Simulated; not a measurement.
# Hg4Pd3Pt, RPBE with spin-orbit coupling: a self-consistent calculation at fixed positions

Program: an electronic-structure code (development build), plane waves with its own PAW datasets. The cell is a crystal's, with a point defect. It was generated, and needn't be a real material.

## Input

Lengths are in Å, energies in eV and positions fractional. Keys for the starting density, mixing and convergence are left out.

```yaml
crystal:
  lattice:
    - [4.361801, 0.034657, 0.06609]
    - [0.092007, 4.170175, 3.463795]
    - [0.022693, -4.261596, 3.569148]
  atoms:
    - { symbol: Hg, position: [0.979963, 0.019813, 0.00892] }
    - { symbol: Hg, position: [0.952511, 0.43299, 0.502575] }
    - { symbol: Pd, position: [0.01484, 0.513842, 0.998118], spin: 1, spin_axis: [0.00408, -0.76664, 0.64207] }
    - { symbol: Pt, position: [0.035795, 0.025828, 0.51703] }
    - { symbol: Pd, position: [0.495354, 0.253633, 0.239573], spin: 1, spin_axis: [0.00408, -0.76664, 0.64207] }
    - { symbol: Pd, position: [0.460126, 0.822114, 0.838989], spin: 1, spin_axis: [0.00408, -0.76664, 0.64207] }
    - { symbol: Hg, position: [0.568033, 0.765072, 0.248117] }
    - { symbol: Hg, position: [0.486267, 0.248509, 0.746962] }
kpoints:
  mp_grid: { grid: [4, 4, 4], shift: [0.5, 0.0, 0.5] }
magnetization:
  noncollinear: true
  spin_orbit: true
scf:
  occupations: { method: fermi_dirac }
hamiltonian:
  pseudopotentials: { kind: paw_fr }
  xc: rpbe
basis:
  ecutwfc: 420
```

## Result

- Free energy: -88989.1772 eV per cell, -11123.6472 eV per atom (its zero depends on the PAW datasets)
- Energy extrapolated to zero smearing: -88989.1264 eV per cell
- Valence electrons: 152
- k-points at the start of the run: 64
- Spin: spinor wavefunctions, with every site's spin moment under 0.01 μB

Electrons near each atom are the smooth valence density's integral over a sphere (radii in Å: Hg 1.40, Pd 1.40, Pt 1.40). The spheres may overlap, only waves up to 11 Å⁻¹ are summed, and the values aren't ionic charges.

| Atom | Electrons |
|---|---|
| Hg 1 | 19.02 |
| Hg 2 | 19.09 |
| Pd 3 | 17.42 |
| Pt 4 | 17.34 |
| Pd 5 | 17.51 |
| Pd 6 | 17.69 |
| Hg 7 | 18.92 |
| Hg 8 | 18.96 |

Long-wave Fourier components of the smooth valence density, as its integral over the cell times exp(-iG·r), in electrons:

| h k l | d, Å | Re | Im |
|---|---|---|---|
| 0 0 1 | 5.468 | 9.61 | -1.22 |
| 0 1 0 | 5.331 | 9.07 | -11.8 |
| 1 0 0 | 4.360 | 0.21 | 3.26 |
| 0 1 -1 | 4.214 | -0.95 | 9.73 |
| 0 1 1 | 3.514 | 9.81 | 17.0 |
| 1 1 0 | 3.434 | -8.82 | -9.35 |
| 1 0 1 | 3.432 | 3.71 | -0.48 |
| 1 0 -1 | 3.386 | -15.3 | -4.38 |
| 1 -1 0 | 3.319 | -3.13 | 0.66 |
| 1 1 -1 | 3.056 | 0.38 | 5.65 |
| 1 -1 1 | 3.005 | 3.29 | -3.36 |
| 1 1 1 | 2.780 | -2.06 | 11.1 |
| 0 0 2 | 2.734 | 5.00 | 4.09 |
| 1 -1 -1 | 2.695 | -6.43 | 15.1 |

This state isn't known to be the ground state.
